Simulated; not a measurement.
# Nd2As2Ca2, PBE: a self-consistent calculation at fixed positions

Program: an electronic-structure code (development build), plane waves with its own PAW datasets. The cell is a known structure type with other elements put in, at an estimated volume. It was generated, and needn't be a real material.

## Input

Lengths are in Å, energies in eV and positions fractional. Keys for the starting density, mixing and convergence are left out.

```yaml
crystal:
  lattice:
    - [4.248328, 0.0, 0.0]
    - [0.0, 4.248328, 0.0]
    - [0.0, 0.0, 7.469132]
  atoms:
    - { symbol: Nd, position: [0.25, 0.25, 0.2303] }
    - { symbol: Nd, position: [0.75, 0.75, 0.7697] }
    - { symbol: As, position: [0.75, 0.25, 0.0] }
    - { symbol: As, position: [0.25, 0.75, 0.0] }
    - { symbol: Ca, position: [0.25, 0.25, 0.6478] }
    - { symbol: Ca, position: [0.75, 0.75, 0.3522] }
kpoints:
  mp_grid: { grid: [4, 4, 3], shift: [0.0, 0.0, 0.5] }
magnetization:
  spin_polarized: false
scf:
  occupations: { method: fermi_dirac }
  lower_state_search: "off"
hamiltonian:
  pseudopotentials: { kind: paw }
  xc: pbe
basis:
  ecutwfc: 420
```

## Result

- Free energy: -28005.1947 eV per cell, -4667.5325 eV per atom (its zero depends on the PAW datasets)
- Energy extrapolated to zero smearing: -28004.6362 eV per cell
- Valence electrons: 78
- k-points at the start of the run: 12
- Spin: not polarised

Electrons near each atom are the smooth valence density's integral over a sphere (radii in Å: Nd 1.40, As 1.40, Ca 1.40). The spheres may overlap, only waves up to 11 Å⁻¹ are summed, and the values aren't ionic charges.

| Atom | Electrons |
|---|---|
| Nd 1 | 11.91 |
| Nd 2 | 11.91 |
| As 3 | 14.37 |
| As 4 | 14.37 |
| Ca 5 | 8.62 |
| Ca 6 | 8.62 |

Long-wave Fourier components of the smooth valence density, as its integral over the cell times exp(-iG·r), in electrons:

| h k l | d, Å | Re | Im |
|---|---|---|---|
| 0 0 1 | 7.469 | 20.2 | 0.00 |
| 0 0 2 | 3.735 | 3.13 | 0.00 |
| 0 1 1 | 3.693 | -5.91 | 0.00 |
| 0 1 -1 | 3.693 | 5.91 | 0.00 |
| 1 0 1 | 3.693 | -5.91 | 0.00 |
| 1 0 -1 | 3.693 | 5.91 | 0.00 |
| 1 1 0 | 3.004 | -3.85 | 0.00 |
| 1 -1 0 | 3.004 | 3.85 | 0.00 |
| 0 1 2 | 2.805 | -13.2 | 0.00 |
| 0 1 -2 | 2.805 | 13.2 | 0.00 |
| 1 0 2 | 2.805 | -13.2 | 0.00 |
| 1 0 -2 | 2.805 | 13.2 | 0.00 |
| 1 1 1 | 2.787 | 23.8 | 0.00 |
| 1 1 -1 | 2.787 | 23.8 | 0.00 |

This state isn't known to be the ground state.
